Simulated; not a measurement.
# O4Sm4, r2SCAN: a self-consistent calculation at fixed positions

Program: an electronic-structure code (development build), plane waves with its own PAW datasets. The cell is strained, with displaced atoms. It was generated, and needn't be a real material.

## Input

Lengths are in Å, energies in eV and positions fractional. Keys for the starting density, mixing and convergence are left out.

```yaml
crystal:
  lattice:
    - [-2.409826, 2.565966, 5.255549]
    - [2.591037, -2.514804, 5.320574]
    - [2.567287, 2.60724, 0.058093]
  atoms:
    - { symbol: O, position: [0.270513, 0.166527, 0.041072] }
    - { symbol: O, position: [0.254322, 0.732364, 0.654825] }
    - { symbol: O, position: [0.745955, 0.266043, 0.549273] }
    - { symbol: O, position: [0.638585, 0.748061, 0.049037] }
    - { symbol: Sm, position: [0.024471, 0.02393, 0.010921] }
    - { symbol: Sm, position: [0.028563, 0.492935, 0.454903] }
    - { symbol: Sm, position: [0.471589, 0.992332, 0.44013] }
    - { symbol: Sm, position: [0.536472, 0.491589, 0.015472] }
kpoints:
  mp_grid: { grid: [3, 3, 5], shift: [0.0, 0.5, 0.5] }
magnetization:
  spin_polarized: false
scf:
  occupations: { method: fermi_dirac, width: 0.0102 }
  lower_state_search: standard
hamiltonian:
  pseudopotentials: { kind: paw }
  xc: r2scan
basis:
  ecutwfc: 500
```

## Result

- Free energy: -35297.4857 eV per cell, -4412.1857 eV per atom (its zero depends on the PAW datasets)
- Energy extrapolated to zero smearing: -35297.4857 eV per cell
- Valence electrons: 88
- k-points at the start of the run: 23
- Spin: not polarised

Electrons near each atom are the smooth valence density's integral over a sphere (radii in Å: O 0.95, Sm 1.40). The spheres may overlap, only waves up to 11 Å⁻¹ are summed, and the values aren't ionic charges.

| Atom | Electrons |
|---|---|
| O 1 | 5.82 |
| O 2 | 5.66 |
| O 3 | 5.64 |
| O 4 | 5.80 |
| Sm 5 | 13.98 |
| Sm 6 | 13.77 |
| Sm 7 | 14.16 |
| Sm 8 | 14.10 |

Long-wave Fourier components of the smooth valence density, as its integral over the cell times exp(-iG·r), in electrons:

| h k l | d, Å | Re | Im |
|---|---|---|---|
| 0 1 0 | 5.960 | 1.44 | -1.93 |
| 1 0 0 | 5.860 | -4.49 | -5.01 |
| 1 1 0 | 5.285 | 1.47 | -13.0 |
| 0 0 1 | 3.657 | 3.09 | -5.47 |
| 1 -1 0 | 3.564 | -2.17 | -1.75 |
| 1 2 0 | 3.182 | -2.98 | -7.01 |
| 1 0 1 | 3.146 | -1.96 | 2.88 |
| 2 1 0 | 3.136 | 3.39 | 9.72 |
| 0 1 1 | 3.123 | 0.94 | -1.12 |
| 0 1 -1 | 3.111 | 5.21 | 2.19 |
| 1 0 -1 | 3.061 | -4.72 | -1.04 |
| 1 1 1 | 3.053 | 17.0 | 3.49 |
| 0 2 0 | 2.980 | 18.6 | -4.09 |
| 1 1 -1 | 2.964 | 21.0 | -19.1 |

This state isn't known to be the ground state.
